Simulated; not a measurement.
# Lu2V2O8, PBE +U: a self-consistent calculation at fixed positions

Program: an electronic-structure code (development build), plane waves with its own PAW datasets. The cell matches entry 9013519 of the Crystallography Open Database, at 0.972 times its volume per atom.

## Input

Lengths are in Å, energies in eV and positions fractional. Keys for the starting density, mixing and convergence are left out.

```yaml
crystal:
  lattice:
    - [-3.47922331, 3.47922331, 3.08856481]
    - [3.47922331, -3.47922331, 3.08856481]
    - [3.47922331, 3.47922331, -3.08856481]
  atoms:
    - { symbol: Lu, position: [0.875, 0.125, 0.75] }
    - { symbol: Lu, position: [0.125, 0.875, 0.25] }
    - { symbol: V, position: [0.625, 0.375, 0.25] }
    - { symbol: V, position: [0.375, 0.625, 0.75] }
    - { symbol: O, position: [0.6392, 0.2032, 0.436] }
    - { symbol: O, position: [0.2032, 0.2672, 0.564] }
    - { symbol: O, position: [0.2672, 0.2032, 0.064] }
    - { symbol: O, position: [0.2032, 0.6392, 0.936] }
    - { symbol: O, position: [0.3608, 0.7968, 0.564] }
    - { symbol: O, position: [0.7968, 0.3608, 0.064] }
    - { symbol: O, position: [0.7328, 0.7968, 0.936] }
    - { symbol: O, position: [0.7968, 0.7328, 0.436] }
kpoints:
  mp_grid: { grid: [4, 4, 4], shift: [0.0, 0.0, 0.0] }
magnetization:
  spin_polarized: true
scf:
  occupations: { method: fermi_dirac }
hamiltonian:
  pseudopotentials: { kind: paw }
  xc: pbe
  hubbard:
    projectors: all-electron-ortho-atomic
    sites: [{ species: V, l: d, u_eff: 1.6 }]
basis:
  ecutwfc: 420
```

## Result

- Free energy: -39841.3213 eV per cell, -3320.1101 eV per atom (its zero depends on the PAW datasets)
- Energy extrapolated to zero smearing: -39841.3213 eV per cell
- Valence electrons: 124
- k-points at the start of the run: 13
- Spin: collinear, with every site's spin moment under 0.01 μB

Electrons near each atom are the smooth valence density's integral over a sphere (radii in Å: Lu 1.40, V 1.40, O 0.95). The spheres may overlap, only waves up to 11 Å⁻¹ are summed, and the values aren't ionic charges.

| Atom | Electrons |
|---|---|
| Lu 1 | 22.99 |
| Lu 2 | 22.99 |
| V 3 | 15.40 |
| V 4 | 15.40 |
| O 5 | 5.80 |
| O 6 | 5.80 |
| O 7 | 5.80 |
| O 8 | 5.80 |
| O 9 | 5.80 |
| O 10 | 5.80 |
| O 11 | 5.80 |
| O 12 | 5.80 |

Long-wave Fourier components of the smooth valence density, as its integral over the cell times exp(-iG·r), in electrons:

| h k l | d, Å | Re | Im |
|---|---|---|---|
| 1 0 0 | 4.620 | 12.9 | 0.00 |
| 0 1 0 | 4.620 | 12.9 | 0.00 |
| 0 1 -1 | 4.620 | -12.9 | 0.00 |
| 1 0 -1 | 4.620 | 12.9 | 0.00 |
| 1 -1 1 | 3.479 | -60.9 | 0.00 |
| 1 -1 -1 | 3.479 | 60.9 | 0.00 |
| 0 1 -2 | 2.779 | -2.45 | 0.00 |
| 1 0 1 | 2.779 | -2.45 | 0.00 |
| 0 1 1 | 2.779 | 2.45 | 0.00 |
| 1 0 -2 | 2.779 | -2.45 | 0.00 |
| 1 -2 0 | 2.779 | -2.45 | 0.00 |
| 1 -2 1 | 2.779 | -2.45 | 0.00 |
| 2 -1 0 | 2.779 | -2.45 | 0.00 |
| 2 -1 -1 | 2.779 | 2.45 | 0.00 |

This state isn't known to be the ground state.
